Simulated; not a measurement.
# S2PrRb, r2SCAN: a self-consistent calculation at fixed positions

Program: an electronic-structure code (development build), plane waves with its own PAW datasets. The cell is a known structure type with other elements put in, at an estimated volume. It was generated, and needn't be a real material.

## Input

Lengths are in Å, energies in eV and positions fractional. Keys for the starting density, mixing and convergence are left out.

```yaml
crystal:
  lattice:
    - [4.231227, 0.0, 0.0]
    - [-2.115614, 3.664351, 0.0]
    - [-2.115614, 1.22145, 7.665478]
  atoms:
    - { symbol: S, position: [0.23421, 0.76579, 0.70263] }
    - { symbol: S, position: [0.76579, 0.23421, 0.29737] }
    - { symbol: Pr, position: [0.5, 0.5, 0.5] }
    - { symbol: Rb, position: [0.0, 0.0, 0.0] }
kpoints:
  mp_grid: { grid: [5, 5, 3], shift: [0.0, 0.0, 0.5] }
magnetization:
  spin_polarized: false
scf:
  occupations: { method: fermi_dirac, width: 0.0795 }
  lower_state_search: standard
hamiltonian:
  pseudopotentials: { kind: paw }
  xc: r2scan
basis:
  ecutwfc: 500
```

## Result

- Free energy: -12045.2593 eV per cell, -3011.3148 eV per atom (its zero depends on the PAW datasets)
- Energy extrapolated to zero smearing: -12045.1448 eV per cell
- Valence electrons: 34
- k-points at the start of the run: 24
- Spin: not polarised

Electrons near each atom are the smooth valence density's integral over a sphere (radii in Å: S 1.32, Pr 1.40, Rb 1.40). The spheres may overlap, only waves up to 11 Å⁻¹ are summed, and the values aren't ionic charges.

| Atom | Electrons |
|---|---|
| S 1 | 5.36 |
| S 2 | 5.36 |
| Pr 3 | 10.31 |
| Rb 4 | 7.48 |

Long-wave Fourier components of the smooth valence density, as its integral over the cell times exp(-iG·r), in electrons:

| h k l | d, Å | Re | Im |
|---|---|---|---|
| 0 0 1 | 7.665 | -6.54 | 0.00 |
| 0 0 2 | 3.833 | 6.51 | 0.00 |
| 0 1 0 | 3.619 | -1.09 | 0.00 |
| 1 -1 -1 | 3.619 | -1.09 | 0.00 |
| 1 0 0 | 3.619 | -1.09 | 0.00 |
| 0 1 1 | 3.491 | 5.03 | 0.00 |
| 1 -1 0 | 3.491 | 5.03 | 0.00 |
| 1 0 -1 | 3.491 | 5.03 | 0.00 |
| 0 1 -1 | 3.090 | 15.4 | 0.00 |
| 1 -1 -2 | 3.090 | 15.4 | 0.00 |
| 1 0 1 | 3.090 | 15.4 | 0.00 |
| 0 1 2 | 2.866 | 1.03 | 0.00 |
| 1 0 -2 | 2.866 | 1.03 | 0.00 |
| 1 -1 1 | 2.866 | 1.03 | 0.00 |

This state isn't known to be the ground state.
